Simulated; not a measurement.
# V2O4, PBE +U: a self-consistent calculation at fixed positions

Program: an electronic-structure code (development build), plane waves with its own PAW datasets. The cell is a known structure type with other elements put in, at an estimated volume. It was generated, and needn't be a real material.

## Input

Lengths are in Å, energies in eV and positions fractional. Keys for the starting density, mixing and convergence are left out.

```yaml
crystal:
  lattice:
    - [4.52623128, 0.0, 0.0]
    - [0.0, 4.52623128, 0.0]
    - [0.0, 0.0, 2.97532572]
  atoms:
    - { symbol: V, position: [0.0, 0.0, 0.0], spin: 1.0 }
    - { symbol: V, position: [0.5, 0.5, 0.5], spin: 1.0 }
    - { symbol: O, position: [0.304, 0.304, 0.0] }
    - { symbol: O, position: [0.696, 0.696, 0.0] }
    - { symbol: O, position: [0.804, 0.196, 0.5] }
    - { symbol: O, position: [0.196, 0.804, 0.5] }
kpoints:
  mp_grid: { grid: [4, 4, 6], shift: [0.0, 0.0, 0.0] }
magnetization:
  spin_polarized: true
scf:
  occupations: { method: fermi_dirac }
hamiltonian:
  pseudopotentials: { kind: paw }
  xc: pbe
  hubbard:
    projectors: all-electron-ortho-atomic
    sites: [{ species: V, l: d, u_eff: 5.63 }]
basis:
  ecutwfc: 420
```

## Result

- Free energy: -8089.3273 eV per cell, -1348.2212 eV per atom (its zero depends on the PAW datasets)
- Energy extrapolated to zero smearing: -8089.3272 eV per cell
- Valence electrons: 50
- k-points at the start of the run: 24
- Spin: collinear
- Total spin moment of the cell: about 2.0 μB

Electrons near each atom are the smooth valence density's integral over a sphere (radii in Å: V 1.40, O 0.95). The spheres may overlap, only waves up to 11 Å⁻¹ are summed, and the values aren't ionic charges. The spin moments are the program's own, from other spheres that don't overlap.

| Atom | Electrons | Spin moment, μB |
|---|---|---|
| V 1 | 13.07 | 0.90 |
| V 2 | 13.07 | 0.90 |
| O 3 | 5.78 | -0.07 |
| O 4 | 5.78 | -0.07 |
| O 5 | 5.78 | -0.07 |
| O 6 | 5.78 | -0.07 |

Long-wave Fourier components of the smooth valence density, as its integral over the cell times exp(-iG·r), in electrons:

| h k l | d, Å | Re | Im |
|---|---|---|---|
| 1 1 0 | 3.200 | 18.9 | 0.00 |
| 1 -1 0 | 3.200 | 18.9 | 0.00 |
| 0 1 1 | 2.486 | 8.75 | 0.00 |
| 0 1 -1 | 2.486 | 8.75 | 0.00 |
| 1 0 1 | 2.486 | 8.75 | 0.00 |
| 1 0 -1 | 2.486 | 8.75 | 0.00 |
| 0 2 0 | 2.263 | 1.90 | 0.00 |
| 2 0 0 | 2.263 | 1.90 | 0.00 |
| 1 1 1 | 2.179 | -12.0 | 0.00 |
| 1 1 -1 | 2.179 | -12.0 | 0.00 |
| 1 -1 1 | 2.179 | 12.0 | 0.00 |
| 1 -1 -1 | 2.179 | 12.0 | 0.00 |
| 1 2 0 | 2.024 | 7.52 | 0.00 |
| 1 -2 0 | 2.024 | -7.52 | 0.00 |

This state isn't known to be the ground state.
